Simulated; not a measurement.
# Pt3Y3Sn2, ωPBEh: a self-consistent calculation at fixed positions

Program: an electronic-structure code (development build), plane waves with its own PAW datasets. The cell is a crystal's, with a point defect. It was generated, and needn't be a real material.

## Input

Lengths are in Å, energies in eV and positions fractional. Keys for the starting density, mixing and convergence are left out.

```yaml
crystal:
  lattice:
    - [7.408158, 0.038545, 0.012801]
    - [-3.670699, 6.397462, 0.029032]
    - [0.006844, 0.021874, 3.979286]
  atoms:
    - { symbol: Pt, position: [0.308638, 0.639157, 0.069218] }
    - { symbol: Pt, position: [0.65904, 0.34276, 0.985762] }
    - { symbol: "Y", position: [0.581619, 0.001297, 0.501181] }
    - { symbol: "Y", position: [0.374292, 0.398022, 0.537125] }
    - { symbol: "Y", position: [0.011201, 0.604659, 0.477224] }
    - { symbol: Pt, position: [0.0119, 0.007994, 0.483643] }
    - { symbol: Sn, position: [0.235791, 0.952805, 0.0181] }
    - { symbol: Sn, position: [0.993007, 0.258837, 0.977568] }
kpoints:
  mp_grid: { grid: [2, 2, 3], shift: [0, 0, 0] }
magnetization:
  spin_polarized: false
scf:
  occupations: { method: fermi_dirac }
hamiltonian:
  pseudopotentials: { kind: paw }
  xc: wpbeh
basis:
  ecutwfc: 420
```

## Result

The hybrid ran on the mesh above. Its free energy and density were then corrected to a 3×3×5 mesh, by adding the change that a PBE run showed between the two meshes.

- Free energy: -61149.4804 eV per cell, -7643.6850 eV per atom (its zero depends on the PAW datasets)
- Valence electrons: 115
- k-points at the start of the run: 8
- Spin: not polarised

Electrons near each atom are the smooth valence density's integral over a sphere (radii in Å: Pt 1.40, Y 1.40, Sn 1.40). The spheres may overlap, only waves up to 11 Å⁻¹ are summed, and the values aren't ionic charges.

| Atom | Electrons |
|---|---|
| Pt 1 | 17.25 |
| Pt 2 | 16.99 |
| Y 3 | 8.79 |
| Y 4 | 8.89 |
| Y 5 | 8.96 |
| Pt 6 | 17.09 |
| Sn 7 | 12.50 |
| Sn 8 | 12.45 |

Long-wave Fourier components of the smooth valence density, as its integral over the cell times exp(-iG·r), in electrons:

| h k l | d, Å | Re | Im |
|---|---|---|---|
| 1 0 0 | 6.445 | 9.59 | -16.9 |
| 0 1 0 | 6.416 | 2.46 | -10.4 |
| 1 -1 0 | 6.387 | -8.36 | -0.17 |
| 0 0 1 | 3.979 | 11.9 | -4.98 |
| 1 1 0 | 3.721 | 31.9 | -2.10 |
| 2 -1 0 | 3.704 | 21.4 | -0.70 |
| 1 -2 0 | 3.688 | 14.9 | 2.26 |
| 1 0 1 | 3.399 | -15.4 | -6.54 |
| 0 1 1 | 3.398 | -6.53 | -7.33 |
| 1 -1 -1 | 3.381 | -23.0 | -4.40 |
| 1 -1 1 | 3.373 | -17.9 | 1.37 |
| 1 0 -1 | 3.373 | -3.46 | -5.27 |
| 0 1 -1 | 3.365 | -21.9 | -7.29 |
| 2 0 0 | 3.222 | 6.47 | -5.25 |

This state isn't known to be the ground state.
